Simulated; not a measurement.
# As2Rb2Mn2, a composed functional: a self-consistent calculation at fixed positions

Program: an electronic-structure code (development build), plane waves with its own PAW datasets. The cell is a known structure type with other elements put in, at an estimated volume. It was generated, and needn't be a real material.

## Input

Lengths are in Å, energies in eV and positions fractional. Keys for the starting density, mixing and convergence are left out.

```yaml
crystal:
  lattice:
    - [4.5427138, 0.0, 0.0]
    - [0.0, 4.5427138, 0.0]
    - [0.0, 0.0, 8.12426664]
  atoms:
    - { symbol: As, position: [0.0, 0.5, 0.178] }
    - { symbol: As, position: [0.5, 0.0, 0.822] }
    - { symbol: Rb, position: [0.0, 0.5, 0.646] }
    - { symbol: Rb, position: [0.5, 0.0, 0.354] }
    - { symbol: Mn, position: [0.0, 0.0, 0.0], spin: 4.5 }
    - { symbol: Mn, position: [0.5, 0.5, 0.0], spin: -4.5 }
kpoints:
  mp_grid: { grid: [4, 4, 3], shift: [0, 0, 0] }
magnetization:
  spin_polarized: true
scf:
  occupations: { method: gaussian, width: 0.2914 }
hamiltonian:
  pseudopotentials: { kind: paw }
  xc: { exchange: pbesol, correlation: pbesol, exx: { coeff: 0.323 } }
basis:
  ecutwfc: 420
```

## Result

- Free energy: -23900.1186 eV per cell, -3983.3531 eV per atom (its zero depends on the PAW datasets)
- Energy extrapolated to zero smearing: -23900.1186 eV per cell
- Valence electrons: 78
- k-points at the start of the run: 12
- Spin: collinear
- Total spin moment of the cell: about 0.0 μB

Electrons near each atom are the smooth valence density's integral over a sphere (radii in Å: As 1.40, Rb 1.40, Mn 1.40). The spheres may overlap, only waves up to 11 Å⁻¹ are summed, and the values aren't ionic charges. The spin moments are the program's own, from other spheres that don't overlap.

| Atom | Electrons | Spin moment, μB |
|---|---|---|
| As 1 | 14.15 | 0.00 |
| As 2 | 14.15 | 0.00 |
| Rb 3 | 7.47 | 0.00 |
| Rb 4 | 7.47 | 0.00 |
| Mn 5 | 13.90 | 4.46 |
| Mn 6 | 13.90 | -4.46 |

Long-wave Fourier components of the smooth valence density, as the integral over the cell of the density times exp(-iG·r), in electrons:

| h k l | d, Å | Re | Im |
|---|---|---|---|
| 0 0 1 | 8.124 | 31.1 | 0.00 |
| 0 0 2 | 4.062 | 5.87 | 0.00 |
| 0 1 1 | 3.965 | 0.00 | 12.6 |
| 0 1 -1 | 3.965 | 0.00 | -12.6 |
| 1 0 1 | 3.965 | 0.00 | -12.6 |
| 1 0 -1 | 3.965 | 0.00 | 12.6 |
| 1 1 0 | 3.212 | -8.89 | 0.00 |
| 1 -1 0 | 3.212 | -8.89 | 0.00 |
| 0 1 2 | 3.028 | 0.00 | 24.1 |
| 0 1 -2 | 3.028 | 0.00 | -24.1 |
| 1 0 2 | 3.028 | 0.00 | -24.1 |
| 1 0 -2 | 3.028 | 0.00 | 24.1 |
| 1 1 1 | 2.987 | 16.9 | 0.00 |
| 1 1 -1 | 2.987 | 16.9 | 0.00 |

This state isn't known to be the ground state.
